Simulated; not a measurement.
# Os4Ga8, PBE: a self-consistent calculation at fixed positions

Program: an electronic-structure code (development build), plane waves with its own PAW datasets. The cell is disordered. It was generated, and needn't be a real material.

## Input

Lengths are in Å, energies in eV and positions fractional. Keys for the starting density, mixing and convergence are left out.

```yaml
crystal:
  lattice:
    - [6.158497, -0.137873, -0.010895]
    - [0.790189, 4.709702, -0.33286]
    - [0.169222, 0.564191, 5.943554]
  atoms:
    - { symbol: Os, position: [0.183349, 0.973312, 0.258471] }
    - { symbol: Os, position: [0.576371, 0.59547, 0.225751] }
    - { symbol: Os, position: [0.447088, 0.928795, 0.878771] }
    - { symbol: Os, position: [0.277253, 0.45622, 0.958615] }
    - { symbol: Ga, position: [0.653976, 0.081325, 0.214687] }
    - { symbol: Ga, position: [0.913292, 0.802516, 0.610983] }
    - { symbol: Ga, position: [0.334437, 0.640451, 0.568464] }
    - { symbol: Ga, position: [0.918726, 0.266119, 0.982326] }
    - { symbol: Ga, position: [0.131275, 0.179706, 0.647017] }
    - { symbol: Ga, position: [0.072856, 0.490632, 0.328824] }
    - { symbol: Ga, position: [0.642184, 0.29366, 0.678878] }
    - { symbol: Ga, position: [0.914598, 0.761226, 0.016711] }
kpoints:
  mp_grid: { grid: [3, 4, 3], shift: [0.5, 0.5, 0.5] }
magnetization:
  spin_polarized: false
scf:
  occupations: { method: fermi_dirac }
  lower_state_search: "off"
hamiltonian:
  pseudopotentials: { kind: paw }
  xc: pbe
basis:
  ecutwfc: 420
```

## Result

- Free energy: -75795.9015 eV per cell, -6316.3251 eV per atom (its zero depends on the PAW datasets)
- Energy extrapolated to zero smearing: -75795.7900 eV per cell
- Valence electrons: 168
- k-points at the start of the run: 18
- Spin: not polarised

Electrons near each atom are the smooth valence density's integral over a sphere (radii in Å: Os 1.40, Ga 1.40). The spheres may overlap, only waves up to 11 Å⁻¹ are summed, and the values aren't ionic charges.

| Atom | Electrons |
|---|---|
| Os 1 | 15.11 |
| Os 2 | 15.06 |
| Os 3 | 15.08 |
| Os 4 | 15.19 |
| Ga 5 | 12.60 |
| Ga 6 | 12.32 |
| Ga 7 | 12.83 |
| Ga 8 | 12.82 |
| Ga 9 | 12.67 |
| Ga 10 | 12.86 |
| Ga 11 | 12.24 |
| Ga 12 | 12.84 |

Long-wave Fourier components of the smooth valence density, as its integral over the cell times exp(-iG·r), in electrons:

| h k l | d, Å | Re | Im |
|---|---|---|---|
| 1 0 0 | 6.095 | 6.69 | -11.7 |
| 0 0 1 | 5.969 | 13.2 | -3.72 |
| 0 1 0 | 4.736 | -2.11 | 3.61 |
| 1 0 1 | 4.309 | 0.68 | 5.43 |
| 1 0 -1 | 4.221 | -6.75 | 8.96 |
| 1 1 0 | 4.029 | 5.08 | 3.89 |
| 0 1 1 | 3.757 | 12.3 | -1.31 |
| 0 1 -1 | 3.666 | -5.52 | -6.81 |
| 1 -1 0 | 3.506 | -2.49 | 8.73 |
| 1 1 1 | 3.395 | -14.5 | 0.71 |
| 1 1 -1 | 3.286 | -7.60 | -2.84 |
| 2 0 0 | 3.048 | 6.30 | -7.61 |
| 1 -1 -1 | 3.032 | -5.31 | 3.81 |
| 1 -1 1 | 3.014 | -4.71 | 8.89 |

This state isn't known to be the ground state.
